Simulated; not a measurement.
# Sb6Tb8, PBE: a self-consistent calculation at fixed positions

Program: an electronic-structure code (development build), plane waves with its own PAW datasets. The cell is a slab in vacuum. It was generated, and needn't be a real material.

## Input

Lengths are in Å, energies in eV and positions fractional. Keys for the starting density, mixing and convergence are left out.

```yaml
crystal:
  lattice:
    - [7.744495, 0.0, 0.0]
    - [-2.608112, -7.324074, 0.0]
    - [0.0, 0.0, 13.647002]
  atoms:
    - { symbol: Sb, position: [0.032503, 0.152676, 0.200641] }
    - { symbol: Sb, position: [0.317426, 0.585934, 0.025105] }
    - { symbol: Sb, position: [0.396504, 0.781035, 0.299822] }
    - { symbol: Sb, position: [0.866307, 0.589701, 0.250334] }
    - { symbol: Sb, position: [0.547262, 0.146872, 0.080283] }
    - { symbol: Sb, position: [0.41934, 0.315019, 0.438025] }
    - { symbol: Tb, position: [0.67454, 0.676602, 0.42156] }
    - { symbol: Tb, position: [0.687515, 0.856012, 0.160694] }
    - { symbol: Tb, position: [0.099488, 0.947102, 0.366137] }
    - { symbol: Tb, position: [0.692345, 0.180028, 0.285121] }
    - { symbol: Tb, position: [0.227305, 0.848915, 0.131525] }
    - { symbol: Tb, position: [0.398482, 0.393572, 0.196312] }
    - { symbol: Tb, position: [0.92882, 0.434816, 0.069709] }
    - { symbol: Tb, position: [0.103184, 0.475374, 0.356349] }
kpoints:
  mp_grid: { grid: [3, 3, 1], shift: [0.5, 0.0, 0.0] }
magnetization:
  spin_polarized: false
scf:
  occupations: { method: fermi_dirac }
  lower_state_search: "off"
hamiltonian:
  pseudopotentials: { kind: paw }
  xc: pbe
basis:
  ecutwfc: 420
```

## Result

- Free energy: -118422.6383 eV per cell, -8458.7599 eV per atom (its zero depends on the PAW datasets)
- Energy extrapolated to zero smearing: -118419.3813 eV per cell
- Valence electrons: 242
- k-points at the start of the run: 5
- Spin: not polarised

Electrons near each atom are the smooth valence density's integral over a sphere (radii in Å: Sb 1.40, Tb 1.40). The spheres may overlap, only waves up to 11 Å⁻¹ are summed, and the values aren't ionic charges.

| Atom | Electrons |
|---|---|
| Sb 1 | 13.42 |
| Sb 2 | 13.25 |
| Sb 3 | 13.47 |
| Sb 4 | 13.47 |
| Sb 5 | 13.33 |
| Sb 6 | 13.19 |
| Tb 7 | 16.95 |
| Tb 8 | 17.01 |
| Tb 9 | 16.91 |
| Tb 10 | 16.99 |
| Tb 11 | 17.06 |
| Tb 12 | 16.96 |
| Tb 13 | 16.95 |
| Tb 14 | 17.04 |

Long-wave Fourier components of the smooth valence density, as the integral over the cell of the density times exp(-iG·r), in electrons:

| h k l | d, Å | Re | Im |
|---|---|---|---|
| 0 0 1 | 13.647 | 14.8 | -166 |
| 0 1 0 | 7.324 | -19.6 | 5.58 |
| 1 0 0 | 7.296 | -8.17 | -9.28 |
| 0 0 2 | 6.824 | -29.1 | -6.98 |
| 0 1 1 | 6.453 | 4.25 | -1.41 |
| 0 1 -1 | 6.453 | -2.59 | -5.82 |
| 1 0 1 | 6.434 | -1.52 | -5.58 |
| 1 0 -1 | 6.434 | 0.54 | -3.45 |
| 1 -1 0 | 6.341 | -10.1 | 3.90 |
| 1 -1 1 | 5.750 | -34.3 | 21.1 |
| 1 -1 -1 | 5.750 | -39.9 | 6.63 |
| 0 1 2 | 4.992 | -26.2 | -9.55 |
| 0 1 -2 | 4.992 | -12.0 | 13.3 |
| 1 0 2 | 4.984 | -7.25 | -2.42 |

This state isn't known to be the ground state. Spin polarisation was switched off, and a magnetic state may lie much lower.
